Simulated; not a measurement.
# MoB2, a composed functional: a self-consistent calculation at fixed positions

Program: an electronic-structure code (development build), plane waves with its own PAW datasets. The cell matches entry 1510763 of the Crystallography Open Database, at 1.014 times its volume per atom.

## Input

Lengths are in Å, energies in eV and positions fractional. Keys for the starting density, mixing and convergence are left out.

```yaml
crystal:
  lattice:
    - [1.526555, 2.644069, 0.0]
    - [-1.526555, 2.644069, 0.0]
    - [0.0, 0.0, 3.069184]
  atoms:
    - { symbol: Mo, position: [0.0, 0.0, 0.0] }
    - { symbol: B, position: [0.3333, 0.3334, 0.5] }
    - { symbol: B, position: [0.6666, 0.6667, 0.5] }
kpoints:
  mp_grid: { grid: [4, 4, 4], shift: [0, 0, 0] }
magnetization:
  spin_polarized: false
scf:
  occupations: { method: cold, width: 0.0511 }
hamiltonian:
  pseudopotentials: { kind: paw }
  xc: { preset: r2scan0, exx: 0.366 }
basis:
  ecutwfc: 500
```

## Result

The hybrid ran on the mesh above. Its free energy and density were then corrected to a 7×7×6 mesh, by adding the change that an r2SCAN run showed between the two meshes.

- Free energy: -5279.6019 eV per cell, -1759.8673 eV per atom (its zero depends on the PAW datasets)
- Valence electrons: 20
- k-points at the start of the run: 21
- Spin: not polarised

Electrons near each atom are the smooth valence density's integral over a sphere (radii in Å: Mo 1.40, B 1.15). The spheres may overlap, only waves up to 11 Å⁻¹ are summed, and the values aren't ionic charges.

| Atom | Electrons |
|---|---|
| Mo 1 | 13.29 |
| B 2 | 3.60 |
| B 3 | 3.60 |

Long-wave Fourier components of the smooth valence density, as its integral over the cell times exp(-iG·r), in electrons:

| h k l | d, Å | Re | Im |
|---|---|---|---|
| 0 0 1 | 3.069 | 5.03 | 0.00 |
| 0 1 0 | 2.644 | 5.51 | 0.00 |
| 1 0 0 | 2.644 | 5.51 | 0.00 |
| 1 1 0 | 2.644 | 5.52 | 0.00 |
| 0 1 1 | 2.003 | 4.84 | 0.00 |
| 0 1 -1 | 2.003 | 4.84 | 0.00 |
| 1 0 1 | 2.003 | 4.84 | 0.00 |
| 1 0 -1 | 2.003 | 4.84 | 0.00 |
| 1 1 1 | 2.003 | 4.82 | 0.00 |
| 1 1 -1 | 2.003 | 4.82 | 0.00 |
| 0 0 2 | 1.535 | 2.45 | 0.00 |
| 1 -1 0 | 1.527 | 2.37 | 0.00 |
| 1 2 0 | 1.527 | 2.33 | 0.00 |
| 2 1 0 | 1.527 | 2.33 | 0.00 |

This state isn't known to be the ground state.
